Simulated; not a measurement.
# Cr4Re2C4, r2SCAN: a self-consistent calculation at fixed positions

Program: an electronic-structure code (development build), plane waves with its own PAW datasets. The cell is a known structure type with other elements put in, then strained and with its atoms displaced. It was generated, and needn't be a real material.

## Input

Lengths are in Å, energies in eV and positions fractional. Keys for the starting density, mixing and convergence are left out.

```yaml
crystal:
  lattice:
    - [2.779165, 0.038039, 0.013219]
    - [1.327713, -4.579815, 0.071987]
    - [-0.032419, 0.098572, -6.73037]
  atoms:
    - { symbol: Cr, position: [0.134026, 0.725052, 0.932212] }
    - { symbol: Cr, position: [0.839922, 0.296942, 0.428652] }
    - { symbol: Cr, position: [0.862898, 0.280504, 0.066027] }
    - { symbol: Cr, position: [0.10422, 0.717565, 0.573275] }
    - { symbol: Re, position: [0.402088, 0.203367, 0.762289] }
    - { symbol: Re, position: [0.565974, 0.828384, 0.247476] }
    - { symbol: C, position: [0.758204, 0.488443, 0.742594] }
    - { symbol: C, position: [0.240509, 0.557492, 0.249238] }
    - { symbol: C, position: [0.495764, 0.997109, 0.994977] }
    - { symbol: C, position: [0.51143, 0.996839, 0.500996] }
kpoints:
  mp_grid: { grid: [7, 4, 3], shift: [0.5, 0.5, 0.5] }
magnetization:
  spin_polarized: false
scf:
  occupations: { method: fermi_dirac }
  lower_state_search: "off"
hamiltonian:
  pseudopotentials: { kind: paw }
  xc: r2scan
basis:
  ecutwfc: 500
```

## Result

- Free energy: -36293.2358 eV per cell, -3629.3236 eV per atom (its zero depends on the PAW datasets)
- Energy extrapolated to zero smearing: -36293.1191 eV per cell
- Valence electrons: 102
- k-points at the start of the run: 42
- Spin: not polarised

Electrons near each atom are the smooth valence density's integral over a sphere (radii in Å: Cr 1.40, Re 1.40, C 1.06). The spheres may overlap, only waves up to 11 Å⁻¹ are summed, and the values aren't ionic charges.

| Atom | Electrons |
|---|---|
| Cr 1 | 14.83 |
| Cr 2 | 14.42 |
| Cr 3 | 14.66 |
| Cr 4 | 14.71 |
| Re 5 | 15.23 |
| Re 6 | 15.47 |
| C 7 | 4.41 |
| C 8 | 4.49 |
| C 9 | 4.84 |
| C 10 | 4.62 |

Long-wave Fourier components of the smooth valence density, as its integral over the cell times exp(-iG·r), in electrons:

| h k l | d, Å | Re | Im |
|---|---|---|---|
| 0 0 1 | 6.728 | 1.46 | 0.38 |
| 0 1 0 | 4.596 | -0.81 | 0.47 |
| 0 1 -1 | 3.848 | -0.29 | 0.68 |
| 0 1 1 | 3.745 | 3.75 | -2.17 |
| 0 0 2 | 3.364 | 7.65 | 1.02 |
| 0 1 -2 | 2.753 | -3.85 | -0.35 |
| 1 0 0 | 2.680 | 6.45 | 1.01 |
| 0 1 2 | 2.678 | -0.17 | -0.03 |
| 1 1 0 | 2.640 | 5.41 | 1.07 |
| 1 0 -1 | 2.491 | -13.4 | -3.93 |
| 1 0 1 | 2.489 | 12.5 | -0.52 |
| 1 1 -1 | 2.472 | 16.4 | 0.26 |
| 1 1 1 | 2.442 | -14.5 | -2.18 |
| 0 2 0 | 2.298 | -29.6 | 2.65 |

This state isn't known to be the ground state.
